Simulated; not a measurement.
# Si4Nb4Ru4, PBE: a self-consistent calculation at fixed positions

Program: an electronic-structure code (development build), plane waves with its own PAW datasets. The cell is a known structure type with other elements put in, then strained and with its atoms displaced. It was generated, and needn't be a real material.

## Input

Lengths are in Å, energies in eV and positions fractional. Keys for the starting density, mixing and convergence are left out.

```yaml
crystal:
  lattice:
    - [6.568898, 0.00925, 0.009932]
    - [0.005474, 3.864886, 0.000729]
    - [0.01127, 0.001397, 7.390333]
  atoms:
    - { symbol: Si, position: [0.717638, 0.326081, 0.389333] }
    - { symbol: Si, position: [0.774899, 0.671122, 0.888871] }
    - { symbol: Si, position: [0.24821, 0.277117, 0.163678] }
    - { symbol: Si, position: [0.291213, 0.820196, 0.628787] }
    - { symbol: Nb, position: [0.939579, 0.205991, 0.654579] }
    - { symbol: Nb, position: [0.518873, 0.770607, 0.165898] }
    - { symbol: Nb, position: [0.512012, 0.207551, 0.835489] }
    - { symbol: Nb, position: [0.045541, 0.828042, 0.336052] }
    - { symbol: Ru, position: [0.374921, 0.281301, 0.43471] }
    - { symbol: Ru, position: [0.101189, 0.733661, 0.925755] }
    - { symbol: Ru, position: [0.82321, 0.213042, 0.041906] }
    - { symbol: Ru, position: [0.632221, 0.785253, 0.564931] }
kpoints:
  mp_grid: { grid: [3, 5, 3], shift: [0.5, 0.5, 0.5] }
magnetization:
  spin_polarized: false
scf:
  occupations: { method: fermi_dirac }
  lower_state_search: "off"
hamiltonian:
  pseudopotentials: { kind: paw }
  xc: pbe
basis:
  ecutwfc: 420
```

## Result

- Free energy: -44270.5711 eV per cell, -3689.2143 eV per atom (its zero depends on the PAW datasets)
- Energy extrapolated to zero smearing: -44270.4158 eV per cell
- Valence electrons: 132
- k-points at the start of the run: 23
- Spin: not polarised

Electrons near each atom are the smooth valence density's integral over a sphere (radii in Å: Si 1.40, Nb 1.40, Ru 1.40). The spheres may overlap, only waves up to 11 Å⁻¹ are summed, and the values aren't ionic charges.

| Atom | Electrons |
|---|---|
| Si 1 | 4.13 |
| Si 2 | 4.72 |
| Si 3 | 3.98 |
| Si 4 | 3.97 |
| Nb 5 | 11.36 |
| Nb 6 | 11.34 |
| Nb 7 | 11.43 |
| Nb 8 | 11.27 |
| Ru 9 | 15.71 |
| Ru 10 | 15.28 |
| Ru 11 | 15.58 |
| Ru 12 | 15.63 |

Long-wave Fourier components of the smooth valence density, as the integral over the cell of the density times exp(-iG·r), in electrons:

| h k l | d, Å | Re | Im |
|---|---|---|---|
| 0 0 1 | 7.390 | -0.95 | 1.90 |
| 1 0 0 | 6.569 | -3.94 | 7.92 |
| 1 0 1 | 4.917 | 6.10 | 7.81 |
| 1 0 -1 | 4.902 | 19.2 | 1.77 |
| 0 1 0 | 3.865 | 10.3 | -0.45 |
| 0 0 2 | 3.695 | 17.1 | 3.38 |
| 0 1 1 | 3.425 | 4.02 | 1.46 |
| 0 1 -1 | 3.424 | -6.03 | -0.23 |
| 1 1 0 | 3.335 | 6.98 | 8.16 |
| 1 -1 0 | 3.327 | -2.25 | 0.40 |
| 2 0 0 | 3.284 | 16.8 | -2.91 |
| 1 0 2 | 3.225 | 20.5 | 9.34 |
| 1 0 -2 | 3.216 | -19.5 | 0.94 |
| 1 1 1 | 3.042 | 15.9 | 2.03 |

This state isn't known to be the ground state.
